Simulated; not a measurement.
# Cu2O4H4, r2SCAN: a self-consistent calculation at fixed positions

Program: an electronic-structure code (development build), plane waves with its own PAW datasets. The cell is a known structure type with other elements put in, at an estimated volume. It was generated, and needn't be a real material.

## Input

Lengths are in Å, energies in eV and positions fractional. Keys for the starting density, mixing and convergence are left out.

```yaml
crystal:
  lattice:
    - [1.61735115, 2.80133753, 0.0]
    - [-1.61735115, 2.80133753, 4.72412762]
    - [3.2347023, 0.0, 4.72412762]
  atoms:
    - { symbol: Cu, position: [0.0, 0.0, 0.0] }
    - { symbol: Cu, position: [0.5, 0.5, 0.5] }
    - { symbol: O, position: [0.3877, 0.279, 0.9456] }
    - { symbol: O, position: [0.8877, 0.779, 0.4456] }
    - { symbol: O, position: [0.1123, 0.221, 0.5544] }
    - { symbol: O, position: [0.6123, 0.721, 0.0544] }
    - { symbol: H, position: [0.2855, 0.3812, 0.0478] }
    - { symbol: H, position: [0.7855, 0.8812, 0.5478] }
    - { symbol: H, position: [0.2145, 0.1188, 0.4522] }
    - { symbol: H, position: [0.7145, 0.6188, 0.9522] }
kpoints:
  mp_grid: { grid: [6, 4, 4], shift: [0.5, 0.0, 0.0] }
magnetization:
  spin_polarized: true
scf:
  occupations: { method: cold, width: 0.1834 }
hamiltonian:
  pseudopotentials: { kind: paw }
  xc: r2scan
basis:
  ecutwfc: 500
```

## Result

- Free energy: -15598.0161 eV per cell, -1559.8016 eV per atom (its zero depends on the PAW datasets)
- Energy extrapolated to zero smearing: -15598.0207 eV per cell
- Valence electrons: 66
- k-points at the start of the run: 48
- Spin: collinear
- Total spin moment of the cell: about 2.0 μB

Electrons near each atom are the smooth valence density's integral over a sphere (radii in Å: Cu 1.40, O 0.95, H 0.66). The spheres may overlap, only waves up to 11 Å⁻¹ are summed, and the values aren't ionic charges. The spin moments are the program's own, from other spheres that don't overlap.

| Atom | Electrons | Spin moment, μB |
|---|---|---|
| Cu 1 | 18.32 | 0.68 |
| Cu 2 | 18.32 | 0.68 |
| O 3 | 5.84 | 0.07 |
| O 4 | 5.84 | 0.07 |
| O 5 | 5.84 | 0.07 |
| O 6 | 5.84 | 0.07 |
| H 7 | 1.05 | 0.00 |
| H 8 | 1.05 | 0.00 |
| H 9 | 1.05 | 0.00 |
| H 10 | 1.05 | 0.00 |

Long-wave Fourier components of the smooth valence density, as the integral over the cell of the density times exp(-iG·r), in electrons:

| h k l | d, Å | Re | Im |
|---|---|---|---|
| 0 1 1 | 4.724 | 34.3 | 0.00 |
| 1 0 1 | 2.801 | 18.5 | 0.00 |
| 1 1 0 | 2.801 | 18.5 | 0.00 |
| 0 1 -1 | 2.801 | 18.5 | 0.00 |
| 1 0 -1 | 2.410 | 11.9 | 0.00 |
| 1 1 2 | 2.410 | 11.9 | 0.00 |
| 1 2 1 | 2.410 | 39.0 | 0.00 |
| 1 -1 0 | 2.410 | 39.0 | 0.00 |
| 0 0 2 | 2.410 | 39.0 | 0.00 |
| 0 2 0 | 2.410 | 11.9 | 0.00 |
| 0 2 2 | 2.362 | 12.2 | 0.00 |
| 1 3 2 | 1.806 | 27.6 | 0.00 |
| 1 -2 -1 | 1.806 | 27.6 | 0.00 |
| 1 -1 -2 | 1.806 | 23.7 | 0.00 |

This state isn't known to be the ground state.
